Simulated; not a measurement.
# Se2BNa3, a composed functional: a self-consistent calculation at fixed positions

Program: an electronic-structure code (development build), plane waves with its own PAW datasets. The cell is a crystal's, with a point defect. It was generated, and needn't be a real material.

## Input

Lengths are in Å, energies in eV and positions fractional. Keys for the starting density, mixing and convergence are left out.

```yaml
crystal:
  lattice:
    - [-3.252179, 0.078732, 3.155815]
    - [3.465929, 0.136063, 3.369565]
    - [0.057331, 6.490607, 0.214794]
  atoms:
    - { symbol: Se, position: [0.975703, 0.97309, 0.006682] }
    - { symbol: Se, position: [0.440626, 0.536165, 0.559436] }
    - { symbol: B, position: [0.01761, 0.513153, 0.262921] }
    - { symbol: Na, position: [0.496749, 0.010594, 0.740949] }
    - { symbol: Na, position: [0.015512, 0.525606, 0.738682] }
    - { symbol: Na, position: [0.526443, 0.039999, 0.263057] }
kpoints:
  mp_grid: { grid: [4, 4, 3], shift: [0.5, 0.5, 0.0] }
magnetization:
  spin_polarized: false
scf:
  occupations: { method: fermi_dirac, width: 0.0334 }
  lower_state_search: "off"
hamiltonian:
  pseudopotentials: { kind: paw }
  xc: { exchange: rpbe, correlation: vwn5 }
total_charge: -1
basis:
  ecutwfc: 420
```

## Result

- Free energy: -15685.7754 eV per cell, -2614.2959 eV per atom (its zero depends on the PAW datasets)
- Energy extrapolated to zero smearing: -15685.7681 eV per cell
- Valence electrons: 63
- k-points at the start of the run: 24
- Spin: not polarised

Electrons near each atom are the smooth valence density's integral over a sphere (radii in Å: Se 1.40, B 1.15, Na 1.40). The spheres may overlap, only waves up to 11 Å⁻¹ are summed, and the values aren't ionic charges.

| Atom | Electrons |
|---|---|
| Se 1 | 15.15 |
| Se 2 | 15.27 |
| B 3 | 2.14 |
| Na 4 | 8.44 |
| Na 5 | 8.66 |
| Na 6 | 8.32 |

Long-wave Fourier components of the smooth valence density, as its integral over the cell times exp(-iG·r), in electrons:

| h k l | d, Å | Re | Im |
|---|---|---|---|
| 0 0 1 | 6.479 | -0.88 | 10.4 |
| 0 1 0 | 4.826 | 5.35 | 4.41 |
| 1 0 0 | 4.528 | -4.59 | -2.72 |
| 0 1 1 | 3.983 | 20.7 | -10.7 |
| 1 0 1 | 3.775 | 27.2 | 6.54 |
| 0 1 -1 | 3.766 | 26.8 | 9.57 |
| 1 0 -1 | 3.651 | 19.6 | 5.49 |
| 1 -1 0 | 3.353 | -0.78 | 4.94 |
| 1 1 0 | 3.252 | 1.18 | 10.4 |
| 0 0 2 | 3.240 | -1.84 | -9.21 |
| 1 -1 -1 | 2.996 | 5.79 | -3.30 |
| 1 1 1 | 2.986 | 2.13 | -0.53 |
| 1 -1 1 | 2.961 | 2.25 | -8.22 |
| 1 1 -1 | 2.834 | 1.28 | 3.84 |

This state isn't known to be the ground state.
